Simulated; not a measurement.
# TmS2Na, PBE: a self-consistent calculation at fixed positions

Program: an electronic-structure code (development build), plane waves with its own PAW datasets. The cell is a known structure type with other elements put in, at an estimated volume. It was generated, and needn't be a real material.

## Input

Lengths are in Å, energies in eV and positions fractional. Keys for the starting density, mixing and convergence are left out.

```yaml
crystal:
  lattice:
    - [1.975475, 3.421622, 0.0]
    - [-1.975475, 3.421622, 0.0]
    - [0.0, -2.281078, 6.676152]
  atoms:
    - { symbol: Tm, position: [0.0, 0.0, 0.0] }
    - { symbol: S, position: [0.25716, 0.25716, 0.77148] }
    - { symbol: S, position: [0.74284, 0.74284, 0.22852] }
    - { symbol: Na, position: [0.5, 0.5, 0.5] }
kpoints:
  mp_grid: { grid: [5, 5, 3], shift: [0.5, 0.5, 0.0] }
magnetization:
  spin_polarized: false
scf:
  occupations: { method: fermi_dirac }
  lower_state_search: "off"
hamiltonian:
  pseudopotentials: { kind: paw }
  xc: pbe
basis:
  ecutwfc: 420
```

## Result

- Free energy: -16208.4136 eV per cell, -4052.1034 eV per atom (its zero depends on the PAW datasets)
- Energy extrapolated to zero smearing: -16208.2050 eV per cell
- Valence electrons: 44
- k-points at the start of the run: 24
- Spin: not polarised

Electrons near each atom are the smooth valence density's integral over a sphere (radii in Å: Tm 1.40, S 1.32, Na 1.40). The spheres may overlap, only waves up to 11 Å⁻¹ are summed, and the values aren't ionic charges.

| Atom | Electrons |
|---|---|
| Tm 1 | 20.80 |
| S 2 | 5.35 |
| S 3 | 5.35 |
| Na 4 | 8.24 |

Long-wave Fourier components of the smooth valence density, as its integral over the cell times exp(-iG·r), in electrons:

| h k l | d, Å | Re | Im |
|---|---|---|---|
| 0 0 1 | 6.676 | 14.0 | 0.00 |
| 1 0 0 | 3.373 | 9.45 | 0.00 |
| 0 1 0 | 3.373 | 9.45 | 0.00 |
| 1 1 -1 | 3.373 | 9.45 | 0.00 |
| 0 0 2 | 3.338 | 17.5 | 0.00 |
| 0 1 -1 | 3.238 | 17.2 | 0.00 |
| 1 0 -1 | 3.238 | 17.2 | 0.00 |
| 1 1 0 | 3.238 | 17.2 | 0.00 |
| 0 1 1 | 2.825 | 26.3 | 0.00 |
| 1 0 1 | 2.825 | 26.3 | 0.00 |
| 1 1 -2 | 2.825 | 26.3 | 0.00 |
| 1 0 -2 | 2.602 | 7.21 | 0.00 |
| 1 1 1 | 2.602 | 7.20 | 0.00 |
| 0 1 -2 | 2.602 | 7.21 | 0.00 |

This state isn't known to be the ground state.
